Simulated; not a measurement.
# Mn2O4, PBE: a self-consistent calculation at fixed positions

Program: an electronic-structure code (development build), plane waves with its own PAW datasets. The cell is a known structure type with other elements put in, at an estimated volume. It was generated, and needn't be a real material.

## Input

Lengths are in Å, energies in eV and positions fractional. Keys for the starting density, mixing and convergence are left out.

```yaml
crystal:
  lattice:
    - [4.42685966, 0.0, 0.0]
    - [0.0, 4.42685966, 0.0]
    - [0.0, 0.0, 2.91000362]
  atoms:
    - { symbol: Mn, position: [0.0, 0.0, 0.0], spin: 3.0 }
    - { symbol: Mn, position: [0.5, 0.5, 0.5], spin: 3.0 }
    - { symbol: O, position: [0.304, 0.304, 0.0] }
    - { symbol: O, position: [0.696, 0.696, 0.0] }
    - { symbol: O, position: [0.804, 0.196, 0.5] }
    - { symbol: O, position: [0.196, 0.804, 0.5] }
kpoints:
  mp_grid: { grid: [4, 4, 6], shift: [0.0, 0.0, 0.5] }
magnetization:
  spin_polarized: true
scf:
  occupations: { method: fermi_dirac, width: 0.0445 }
hamiltonian:
  pseudopotentials: { kind: paw }
  xc: pbe
basis:
  ecutwfc: 420
```

## Result

- Free energy: -10067.6266 eV per cell, -1677.9378 eV per atom (its zero depends on the PAW datasets)
- Energy extrapolated to zero smearing: -10067.6232 eV per cell
- Valence electrons: 54
- k-points at the start of the run: 48 (the crystal's symmetry wasn't imposed)
- Spin: collinear
- Total spin moment of the cell: about 0.0 μB

Electrons near each atom are the smooth valence density's integral over a sphere (radii in Å: Mn 1.40, O 0.95). The spheres may overlap, only waves up to 11 Å⁻¹ are summed, and the values aren't ionic charges. The spin moments are the program's own, from other spheres that don't overlap.

| Atom | Electrons | Spin moment, μB |
|---|---|---|
| Mn 1 | 15.75 | -2.26 |
| Mn 2 | 15.75 | 2.26 |
| O 3 | 5.71 | 0.04 |
| O 4 | 5.71 | 0.04 |
| O 5 | 5.71 | -0.04 |
| O 6 | 5.71 | -0.04 |

Long-wave Fourier components of the smooth valence density, as its integral over the cell times exp(-iG·r), in electrons:

| h k l | d, Å | Re | Im |
|---|---|---|---|
| 1 1 0 | 3.130 | 22.8 | 0.00 |
| 1 -1 0 | 3.130 | 22.8 | 0.00 |
| 0 1 1 | 2.432 | 12.7 | 0.00 |
| 0 1 -1 | 2.432 | 12.7 | 0.00 |
| 1 0 1 | 2.432 | 12.7 | 0.00 |
| 1 0 -1 | 2.432 | 12.7 | 0.00 |
| 0 2 0 | 2.213 | 5.83 | 0.00 |
| 2 0 0 | 2.213 | 5.83 | 0.00 |
| 1 1 1 | 2.131 | -11.6 | 0.00 |
| 1 1 -1 | 2.131 | -11.6 | 0.00 |
| 1 -1 1 | 2.131 | 11.6 | 0.00 |
| 1 -1 -1 | 2.131 | 11.6 | 0.00 |
| 1 2 0 | 1.980 | 7.05 | 0.00 |
| 1 -2 0 | 1.980 | -7.05 | 0.00 |

This state isn't known to be the ground state.
